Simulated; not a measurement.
# PdSe, PBEsol +U with spin-orbit coupling: a self-consistent calculation at fixed positions

Program: an electronic-structure code (development build), plane waves with its own PAW datasets. The cell is a known structure type with other elements put in, then strained and with its atoms displaced. It was generated, and needn't be a real material.

## Input

Lengths are in Å, energies in eV and positions fractional. Keys for the starting density, mixing and convergence are left out.

```yaml
crystal:
  lattice:
    - [-0.041138, 2.592357, 2.609382]
    - [2.611251, -0.045816, 2.61406]
    - [2.603942, 2.589727, -0.038507]
  atoms:
    - { symbol: Pd, position: [0.996354, 0.026219, 0.99773], spin: 1, spin_axis: [0.709, 0.70513, -0.01048] }
    - { symbol: Se, position: [0.504641, 0.491656, 0.498279] }
kpoints:
  mp_grid: { grid: [6, 6, 6], shift: [0.5, 0.5, 0.0] }
magnetization:
  noncollinear: true
  spin_orbit: true
scf:
  occupations: { method: fermi_dirac }
hamiltonian:
  pseudopotentials: { kind: paw_fr }
  xc: pbesol
  hubbard:
    projectors: all-electron-ortho-atomic
    sites: [{ species: Pd, l: d, u_eff: 3.81 }]
basis:
  ecutwfc: 420
```

## Result

- Free energy: -12332.2195 eV per cell, -6166.1098 eV per atom (its zero depends on the PAW datasets)
- Energy extrapolated to zero smearing: -12332.1985 eV per cell
- Valence electrons: 34
- k-points at the start of the run: 216
- Spin: spinor wavefunctions, with every site's spin moment under 0.01 μB

Electrons near each atom are the smooth valence density's integral over a sphere (radii in Å: Pd 1.40, Se 1.40). The spheres may overlap, only waves up to 11 Å⁻¹ are summed, and the values aren't ionic charges.

| Atom | Electrons |
|---|---|
| Pd 1 | 17.35 |
| Se 2 | 15.03 |

Eigenvalues of the Hubbard occupation matrices (spin and orbital together):

- Pd 1 4d: 0.84 0.84 0.84 0.84 0.99 0.99 0.99 0.99 0.99 0.99

Long-wave Fourier components of the smooth valence density, as the integral over the cell of the density times exp(-iG·r), in electrons:

| h k l | d, Å | Re | Im |
|---|---|---|---|
| 0 1 0 | 3.053 | 0.76 | -2.52 |
| 1 0 0 | 3.045 | 0.90 | 0.59 |
| 0 0 1 | 3.041 | 0.90 | 0.05 |
| 1 1 1 | 2.982 | 0.76 | -1.85 |
| 1 1 0 | 2.631 | 20.1 | -1.25 |
| 0 1 1 | 2.628 | 20.1 | -0.95 |
| 1 0 1 | 2.613 | 20.1 | 0.21 |
| 1 0 -1 | 1.871 | 13.9 | -0.23 |
| 1 -1 0 | 1.871 | 13.8 | 0.66 |
| 0 1 -1 | 1.870 | 13.8 | -0.89 |
| 1 2 1 | 1.847 | 13.4 | -1.26 |
| 2 1 1 | 1.839 | 13.6 | -0.64 |
| 1 1 2 | 1.836 | 13.5 | -0.41 |
| 1 1 -1 | 1.595 | -1.26 | -0.82 |

This state isn't known to be the ground state.
